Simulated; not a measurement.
# Fe5Dy, PBE: a self-consistent calculation at fixed positions

Program: an electronic-structure code (development build), plane waves with its own PAW datasets. The cell is strained, with displaced atoms. It was generated, and needn't be a real material.

## Input

Lengths are in Å, energies in eV and positions fractional. Keys for the starting density, mixing and convergence are left out.

```yaml
crystal:
  lattice:
    - [2.468852, 4.230627, -0.005161]
    - [-2.521954, 4.261285, -0.009338]
    - [0.003495, -0.007005, 4.143507]
  atoms:
    - { symbol: Fe, position: [0.352001, 0.31946, 0.004237] }
    - { symbol: Fe, position: [0.67824, 0.664875, 0.997863] }
    - { symbol: Fe, position: [0.493193, 0.504904, 0.490705] }
    - { symbol: Fe, position: [0.496769, 0.985632, 0.480937] }
    - { symbol: Fe, position: [0.99507, 0.499816, 0.510928] }
    - { symbol: Dy, position: [0.995264, 0.006723, 0.990802] }
kpoints:
  mp_grid: { grid: [4, 4, 4], shift: [0.0, 0.5, 0.5] }
magnetization:
  spin_polarized: false
scf:
  occupations: { method: fermi_dirac }
  lower_state_search: "off"
hamiltonian:
  pseudopotentials: { kind: paw }
  xc: pbe
basis:
  ecutwfc: 420
```

## Result

- Free energy: -33002.4825 eV per cell, -5500.4138 eV per atom (its zero depends on the PAW datasets)
- Energy extrapolated to zero smearing: -33001.9236 eV per cell
- Valence electrons: 100
- k-points at the start of the run: 32
- Spin: not polarised

Electrons near each atom are the smooth valence density's integral over a sphere (radii in Å: Fe 1.40, Dy 1.40). The spheres may overlap, only waves up to 11 Å⁻¹ are summed, and the values aren't ionic charges.

| Atom | Electrons |
|---|---|
| Fe 1 | 15.80 |
| Fe 2 | 15.85 |
| Fe 3 | 15.90 |
| Fe 4 | 15.89 |
| Fe 5 | 15.88 |
| Dy 6 | 17.97 |

Long-wave Fourier components of the smooth valence density, as its integral over the cell times exp(-iG·r), in electrons:

| h k l | d, Å | Re | Im |
|---|---|---|---|
| 0 1 0 | 4.326 | -10.5 | 0.34 |
| 1 0 0 | 4.279 | -11.7 | 1.36 |
| 1 1 0 | 4.246 | -11.5 | -1.32 |
| 0 0 1 | 4.144 | 2.17 | -0.74 |
| 0 1 -1 | 2.997 | 13.7 | -1.73 |
| 0 1 1 | 2.988 | 13.2 | -3.13 |
| 1 0 -1 | 2.977 | 12.6 | -1.80 |
| 1 0 1 | 2.976 | 11.6 | 5.52 |
| 1 1 -1 | 2.970 | 11.8 | 1.17 |
| 1 1 1 | 2.960 | 12.3 | 2.54 |
| 1 -1 0 | 2.495 | 20.7 | -0.97 |
| 1 2 0 | 2.475 | 21.0 | -2.01 |
| 2 1 0 | 2.449 | 20.4 | -2.50 |
| 0 2 0 | 2.163 | 26.1 | -0.69 |

This state isn't known to be the ground state.
